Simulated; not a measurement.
# Sn9Yb3, PBE: a self-consistent calculation at fixed positions

Program: an electronic-structure code (development build), plane waves with its own PAW datasets. The cell is a slab in vacuum. It was generated, and needn't be a real material.

## Input

Lengths are in Å, energies in eV and positions fractional. Keys for the starting density, mixing and convergence are left out.

```yaml
crystal:
  lattice:
    - [4.755266, 0.0, 0.0]
    - [-0.11926, -4.749869, 0.0]
    - [0.0, 0.0, 21.41555]
  atoms:
    - { symbol: Sn, position: [0.002492, 0.589452, 0.056965] }
    - { symbol: Sn, position: [0.937078, 0.468389, 0.279969] }
    - { symbol: Sn, position: [0.999615, 0.497031, 0.486765] }
    - { symbol: Sn, position: [0.464414, 0.461317, 0.152896] }
    - { symbol: Sn, position: [0.489452, 0.483972, 0.388532] }
    - { symbol: Sn, position: [0.466175, 0.516319, 0.606557] }
    - { symbol: Sn, position: [0.459001, 0.016791, 0.053954] }
    - { symbol: Sn, position: [0.489471, 0.001903, 0.273098] }
    - { symbol: Sn, position: [0.447725, 0.024122, 0.495726] }
    - { symbol: Yb, position: [0.953761, 0.05142, 0.17866] }
    - { symbol: Yb, position: [0.996554, 0.999628, 0.390697] }
    - { symbol: Yb, position: [0.978005, 0.071993, 0.580701] }
kpoints:
  mp_grid: { grid: [4, 4, 1], shift: [0.0, 0.5, 0.0] }
magnetization:
  spin_polarized: false
scf:
  occupations: { method: fermi_dirac }
  lower_state_search: "off"
hamiltonian:
  pseudopotentials: { kind: paw }
  xc: pbe
basis:
  ecutwfc: 420
```

## Result

- Free energy: -95605.1894 eV per cell, -7967.0991 eV per atom (its zero depends on the PAW datasets)
- Energy extrapolated to zero smearing: -95605.0409 eV per cell
- Valence electrons: 198
- k-points at the start of the run: 8
- Spin: not polarised

Electrons near each atom are the smooth valence density's integral over a sphere (radii in Å: Sn 1.40, Yb 1.40). The spheres may overlap, only waves up to 11 Å⁻¹ are summed, and the values aren't ionic charges.

| Atom | Electrons |
|---|---|
| Sn 1 | 12.14 |
| Sn 2 | 12.23 |
| Sn 3 | 12.31 |
| Sn 4 | 12.24 |
| Sn 5 | 12.22 |
| Sn 6 | 12.15 |
| Sn 7 | 12.13 |
| Sn 8 | 12.21 |
| Sn 9 | 12.30 |
| Yb 10 | 22.09 |
| Yb 11 | 22.07 |
| Yb 12 | 22.10 |

Long-wave Fourier components of the smooth valence density, as its integral over the cell times exp(-iG·r), in electrons:

| h k l | d, Å | Re | Im |
|---|---|---|---|
| 0 0 1 | 21.416 | -48.5 | -74.8 |
| 0 0 2 | 10.708 | 24.8 | -32.7 |
| 0 0 3 | 7.138 | -12.9 | 1.11 |
| 0 0 4 | 5.354 | -18.5 | -16.1 |
| 1 0 0 | 4.754 | 27.1 | 0.52 |
| 0 1 0 | 4.750 | 26.5 | -17.3 |
| 1 0 1 | 4.641 | -9.04 | -10.6 |
| 1 0 -1 | 4.641 | -19.9 | 12.2 |
| 0 1 1 | 4.637 | -15.8 | -2.37 |
| 0 1 -1 | 4.637 | -4.51 | 22.1 |
| 1 0 2 | 4.345 | 3.01 | -11.7 |
| 1 0 -2 | 4.345 | 3.62 | -9.18 |
| 0 1 2 | 4.342 | -6.64 | 0.56 |
| 0 1 -2 | 4.342 | 10.4 | 7.22 |

This state isn't known to be the ground state.
